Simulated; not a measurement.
# SBC3PH4, a composed functional: a self-consistent calculation at fixed positions

Program: an electronic-structure code (development build), plane waves with its own PAW datasets. The system is an isolated atom, molecule or cluster in a periodic box.

## Input

Lengths are in Å, energies in eV and positions fractional. Keys for the starting density, mixing and convergence are left out.

```yaml
crystal:
  lattice:
    - [9.46857, 0.0, 0.0]
    - [0.0, 12.175303, 0.0]
    - [0.0, 0.0, 10.776393]
  atoms:
    - { symbol: S, position: [0.381900203, 0.47109503, 0.389154428] }
    - { symbol: B, position: [0.51752067, 0.581094528, 0.413737339] }
    - { symbol: C, position: [0.529070972, 0.648516983, 0.539872463] }
    - { symbol: P, position: [0.552074035, 0.543662995, 0.66444719] }
    - { symbol: C, position: [0.486855628, 0.424022285, 0.619234555] }
    - { symbol: C, position: [0.421902244, 0.382609336, 0.519141482] }
    - { symbol: H, position: [0.591031364, 0.604088226, 0.33555281] }
    - { symbol: H, position: [0.618099797, 0.703001307, 0.543504335] }
    - { symbol: H, position: [0.435587699, 0.690393054, 0.560986281] }
    - { symbol: H, position: [0.390933777, 0.296998693, 0.520179241] }
kpoints:
  mp_grid: { grid: [1, 1, 1], shift: [0.0, 0.0, 0.0] }
magnetization:
  spin_polarized: false
scf:
  occupations: { method: fixed }
  lower_state_search: "off"
hamiltonian:
  pseudopotentials: { kind: paw }
  xc: { exchange: { slater: 0.85, b88: 0.15 }, correlation: pbesol }
basis:
  ecutwfc: 420
```

## Result

- Free energy: -2508.1230 eV per cell, -250.8123 eV per atom (its zero depends on the PAW datasets)
- Valence electrons: 30
- k-points at the start of the run: 1
- Spin: not polarised

Electrons near each atom are the smooth valence density's integral over a sphere (radii in Å: S 1.32, B 1.15, C 1.06, P 1.39, H 0.66). The spheres may overlap, only waves up to 11 Å⁻¹ are summed, and the values aren't ionic charges.

| Atom | Electrons |
|---|---|
| S 1 | 5.53 |
| B 2 | 3.32 |
| C 3 | 4.50 |
| P 4 | 5.07 |
| C 5 | 4.31 |
| C 6 | 4.40 |
| H 7 | 0.82 |
| H 8 | 0.87 |
| H 9 | 0.89 |
| H 10 | 0.85 |

Long-wave Fourier components of the smooth valence density, as its integral over the cell times exp(-iG·r), in electrons:

| h k l | d, Å | Re | Im |
|---|---|---|---|
| 0 1 0 | 12.175 | -23.0 | 1.76 |
| 0 0 1 | 10.776 | -22.5 | 2.88 |
| 1 0 0 | 9.469 | -25.0 | -3.14 |
| 0 1 1 | 8.069 | 16.5 | -2.98 |
| 0 1 -1 | 8.069 | 16.7 | 0.57 |
| 1 1 0 | 7.474 | 15.0 | 0.90 |
| 1 -1 0 | 7.474 | 23.1 | 4.69 |
| 1 0 1 | 7.113 | 16.3 | -0.27 |
| 1 0 -1 | 7.113 | 21.3 | 6.34 |
| 1 1 1 | 6.142 | -8.18 | 1.01 |
| 1 1 -1 | 6.142 | -12.8 | -3.52 |
| 1 -1 1 | 6.142 | -14.6 | -1.71 |
| 1 -1 -1 | 6.142 | -19.6 | -6.35 |
| 0 2 0 | 6.088 | 8.69 | -0.78 |

This state isn't known to be the ground state.
